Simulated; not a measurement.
# Sb4Te2Se4, a composed functional: a self-consistent calculation at fixed positions

Program: an electronic-structure code (development build), plane waves with its own PAW datasets. The cell is strained, with displaced atoms. It was generated, and needn't be a real material.

## Input

Lengths are in Å, energies in eV and positions fractional. Keys for the starting density, mixing and convergence are left out.

```yaml
crystal:
  lattice:
    - [5.981506, 3.526872, -0.104633]
    - [-1.971891, 3.488864, -0.125631]
    - [0.014131, -2.664601, 9.993229]
  atoms:
    - { symbol: Sb, position: [0.225534, 0.475024, 0.130255] }
    - { symbol: Sb, position: [0.665897, 0.125935, 0.172595] }
    - { symbol: Sb, position: [0.279695, 0.880587, 0.780136] }
    - { symbol: Sb, position: [0.811807, 0.438033, 0.803014] }
    - { symbol: Te, position: [0.03888, 0.285188, 0.602894] }
    - { symbol: Te, position: [0.611399, 0.73361, 0.631597] }
    - { symbol: Se, position: [0.333532, 0.257166, 0.323827] }
    - { symbol: Se, position: [0.885637, 0.726478, 0.375106] }
    - { symbol: Se, position: [0.518595, 0.504429, 0.961594] }
    - { symbol: Se, position: [0.043152, 0.983012, 0.006973] }
kpoints:
  mp_grid: { grid: [3, 5, 2], shift: [0.0, 0.5, 0.5] }
magnetization:
  spin_polarized: false
scf:
  occupations: { method: methfessel_paxton, width: 0.0976 }
  lower_state_search: "off"
hamiltonian:
  pseudopotentials: { kind: paw }
  xc: { exchange: slater, correlation: pbe }
basis:
  ecutwfc: 420
```

## Result

- Free energy: -60026.7877 eV per cell, -6002.6788 eV per atom (its zero depends on the PAW datasets)
- Energy extrapolated to zero smearing: -60026.7887 eV per cell
- Valence electrons: 156
- k-points at the start of the run: 15
- Spin: not polarised

Electrons near each atom are the smooth valence density's integral over a sphere (radii in Å: Sb 1.40, Te 1.40, Se 1.40). The spheres may overlap, only waves up to 11 Å⁻¹ are summed, and the values aren't ionic charges.

| Atom | Electrons |
|---|---|
| Sb 1 | 13.23 |
| Sb 2 | 12.78 |
| Sb 3 | 12.95 |
| Sb 4 | 13.12 |
| Te 5 | 14.04 |
| Te 6 | 14.08 |
| Se 7 | 14.90 |
| Se 8 | 14.71 |
| Se 9 | 14.90 |
| Se 10 | 15.11 |

Long-wave Fourier components of the smooth valence density, as the integral over the cell of the density times exp(-iG·r), in electrons:

| h k l | d, Å | Re | Im |
|---|---|---|---|
| 0 0 1 | 9.896 | 13.7 | 2.94 |
| 1 0 0 | 6.871 | 4.11 | -1.97 |
| 1 0 -1 | 6.069 | -0.67 | -10.2 |
| 1 0 1 | 5.297 | -15.7 | -6.92 |
| 0 0 2 | 4.948 | -8.00 | -5.08 |
| 1 0 -2 | 4.322 | 11.6 | 0.41 |
| 0 1 -1 | 3.969 | 14.5 | -0.28 |
| 0 1 0 | 3.876 | -11.1 | -4.08 |
| 1 0 2 | 3.766 | 8.79 | 0.81 |
| 0 1 -2 | 3.518 | 7.45 | 10.1 |
| 1 1 -1 | 3.496 | -14.4 | -7.91 |
| 2 0 0 | 3.435 | -2.01 | -3.15 |
| 1 -1 0 | 3.404 | 22.8 | -3.61 |
| 2 0 -1 | 3.401 | -6.99 | -22.3 |

This state isn't known to be the ground state.
